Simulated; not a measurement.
# V3Rb4Br12, PBE: a self-consistent calculation at fixed positions

Program: an electronic-structure code (development build), plane waves with its own PAW datasets. The cell is a crystal's, with a point defect. It was generated, and needn't be a real material.

## Input

Lengths are in Å, energies in eV and positions fractional. Keys for the starting density, mixing and convergence are left out.

```yaml
crystal:
  lattice:
    - [7.551013, 0.21531, 0.055357]
    - [-3.589042, 6.250083, 0.009806]
    - [0.093856, 0.073385, 12.824454]
  atoms:
    - { symbol: V, position: [0.991968, 0.94052, 0.985496] }
    - { symbol: V, position: [0.074667, 0.028283, 0.265742] }
    - { symbol: V, position: [0.060035, 0.01479, 0.734206] }
    - { symbol: Rb, position: [0.379294, 0.656209, 0.355805] }
    - { symbol: Rb, position: [0.342495, 0.676207, 0.881662] }
    - { symbol: Rb, position: [0.666768, 0.355846, 0.120258] }
    - { symbol: Rb, position: [0.642747, 0.310726, 0.596209] }
    - { symbol: Br, position: [0.188316, 0.359529, 0.109014] }
    - { symbol: Br, position: [0.145547, 0.318536, 0.619932] }
    - { symbol: Br, position: [0.808451, 0.15497, 0.377911] }
    - { symbol: Br, position: [0.861876, 0.144962, 0.856461] }
    - { symbol: Br, position: [0.685061, 0.886666, 0.113741] }
    - { symbol: Br, position: [0.66971, 0.836859, 0.609097] }
    - { symbol: Br, position: [0.813627, 0.659929, 0.418956] }
    - { symbol: Br, position: [0.785669, 0.653839, 0.862067] }
    - { symbol: Br, position: [0.215459, 0.859702, 0.138598] }
    - { symbol: Br, position: [0.146565, 0.760773, 0.609056] }
    - { symbol: Br, position: [0.328949, 0.163063, 0.401834] }
    - { symbol: Br, position: [0.368029, 0.167653, 0.884342] }
kpoints:
  mp_grid: { grid: [3, 3, 2], shift: [0.0, 0.5, 0.0] }
magnetization:
  spin_polarized: false
scf:
  occupations: { method: fermi_dirac, width: 0.073 }
  lower_state_search: "off"
hamiltonian:
  pseudopotentials: { kind: paw }
  xc: pbe
total_charge: 1
basis:
  ecutwfc: 420
```

## Result

- Free energy: -55225.6745 eV per cell, -2906.6144 eV per atom (its zero depends on the PAW datasets)
- Energy extrapolated to zero smearing: -55225.3992 eV per cell
- Valence electrons: 158
- k-points at the start of the run: 10
- Spin: not polarised

Electrons near each atom are the smooth valence density's integral over a sphere (radii in Å: V 1.40, Rb 1.40, Br 1.40). The spheres may overlap, only waves up to 11 Å⁻¹ are summed, and the values aren't ionic charges.

| Atom | Electrons |
|---|---|
| V 1 | 11.68 |
| V 2 | 11.58 |
| V 3 | 11.64 |
| Rb 4 | 7.44 |
| Rb 5 | 7.43 |
| Rb 6 | 7.43 |
| Rb 7 | 7.45 |
| Br 8 | 6.01 |
| Br 9 | 6.02 |
| Br 10 | 5.97 |
| Br 11 | 6.05 |
| Br 12 | 6.03 |
| Br 13 | 5.96 |
| Br 14 | 5.97 |
| Br 15 | 6.06 |
| Br 16 | 6.06 |
| Br 17 | 5.97 |
| Br 18 | 6.03 |
| Br 19 | 6.02 |

Long-wave Fourier components of the smooth valence density, as its integral over the cell times exp(-iG·r), in electrons:

| h k l | d, Å | Re | Im |
|---|---|---|---|
| 0 0 1 | 12.823 | 6.68 | 1.53 |
| 1 0 0 | 6.655 | 23.1 | -6.05 |
| 0 0 2 | 6.411 | -1.97 | 1.35 |
| 0 1 0 | 6.350 | 30.4 | 0.76 |
| 1 -1 0 | 6.326 | 31.1 | -6.18 |
| 1 0 1 | 5.951 | 4.74 | 2.97 |
| 1 0 -1 | 5.863 | 9.60 | -7.07 |
| 0 1 1 | 5.715 | 7.36 | 4.71 |
| 1 -1 1 | 5.687 | 8.25 | 1.78 |
| 0 1 -1 | 5.665 | 10.9 | 3.59 |
| 1 -1 -1 | 5.659 | 7.81 | -2.72 |
| 1 0 2 | 4.660 | -7.75 | 9.45 |
| 1 0 -2 | 4.576 | -11.7 | 12.4 |
| 0 1 2 | 4.537 | -16.6 | 6.88 |

This state isn't known to be the ground state.
